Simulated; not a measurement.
# Rh6Pt8, a composed functional: a self-consistent calculation at fixed positions

Program: an electronic-structure code (development build), plane waves with its own PAW datasets. The cell is a known structure type with other elements put in, at an estimated volume. It was generated, and needn't be a real material.

## Input

Lengths are in Å, energies in eV and positions fractional. Keys for the starting density, mixing and convergence are left out.

```yaml
crystal:
  lattice:
    - [0.0, 4.85529097, 4.85529097]
    - [4.85529097, 0.0, 4.85529097]
    - [4.85529097, 4.85529097, 0.0]
  atoms:
    - { symbol: Rh, position: [0.125, 0.125, 0.125] }
    - { symbol: Rh, position: [0.875, 0.875, 0.875] }
    - { symbol: Rh, position: [0.5, 0.5, 0.5] }
    - { symbol: Rh, position: [0.0, 0.5, 0.5] }
    - { symbol: Rh, position: [0.5, 0.5, 0.0] }
    - { symbol: Rh, position: [0.5, 0.0, 0.5] }
    - { symbol: Pt, position: [0.255, 0.255, 0.255] }
    - { symbol: Pt, position: [0.265, 0.745, 0.745] }
    - { symbol: Pt, position: [0.255, 0.255, 0.735] }
    - { symbol: Pt, position: [0.745, 0.265, 0.745] }
    - { symbol: Pt, position: [0.735, 0.255, 0.255] }
    - { symbol: Pt, position: [0.745, 0.745, 0.745] }
    - { symbol: Pt, position: [0.255, 0.735, 0.255] }
    - { symbol: Pt, position: [0.745, 0.745, 0.265] }
kpoints:
  mp_grid: { grid: [3, 3, 3], shift: [0.0, 0.0, 0.0] }
magnetization:
  spin_polarized: false
scf:
  occupations: { method: cold, width: 0.0103 }
  lower_state_search: "off"
hamiltonian:
  pseudopotentials: { kind: paw }
  xc: { exchange: { rpw86: 0.32, b88: 0.68 }, correlation: pbesol }
basis:
  ecutwfc: 420
```

## Result

- Free energy: -139330.0651 eV per cell, -9952.1475 eV per atom (its zero depends on the PAW datasets)
- Energy extrapolated to zero smearing: -139330.0650 eV per cell
- Valence electrons: 246
- k-points at the start of the run: 4
- Spin: not polarised

Electrons near each atom are the smooth valence density's integral over a sphere (radii in Å: Rh 1.40, Pt 1.40). The spheres may overlap, only waves up to 11 Å⁻¹ are summed, and the values aren't ionic charges.

| Atom | Electrons |
|---|---|
| Rh 1 | 17.60 |
| Rh 2 | 17.60 |
| Rh 3 | 17.11 |
| Rh 4 | 17.11 |
| Rh 5 | 17.11 |
| Rh 6 | 17.11 |
| Pt 7 | 17.54 |
| Pt 8 | 17.54 |
| Pt 9 | 17.54 |
| Pt 10 | 17.54 |
| Pt 11 | 17.54 |
| Pt 12 | 17.54 |
| Pt 13 | 17.54 |
| Pt 14 | 17.54 |

Long-wave Fourier components of the smooth valence density, as its integral over the cell times exp(-iG·r), in electrons:

| h k l | d, Å | Re | Im |
|---|---|---|---|
| 1 1 1 | 5.606 | 14.5 | 0.00 |
| 0 0 1 | 5.606 | -14.5 | 0.00 |
| 0 1 0 | 5.606 | -14.5 | 0.00 |
| 1 0 0 | 5.606 | -14.5 | 0.00 |
| 1 1 2 | 3.433 | -23.8 | 0.00 |
| 1 -1 0 | 3.433 | 23.8 | 0.00 |
| 0 1 -1 | 3.433 | 23.8 | 0.00 |
| 1 0 -1 | 3.433 | 23.8 | 0.00 |
| 1 2 1 | 3.433 | -23.8 | 0.00 |
| 2 1 1 | 3.433 | -23.8 | 0.00 |
| 0 1 2 | 2.928 | -34.4 | 0.00 |
| 0 2 1 | 2.928 | -34.4 | 0.00 |
| 1 0 2 | 2.928 | -34.4 | 0.00 |
| 1 2 2 | 2.928 | -34.4 | 0.00 |

This state isn't known to be the ground state.
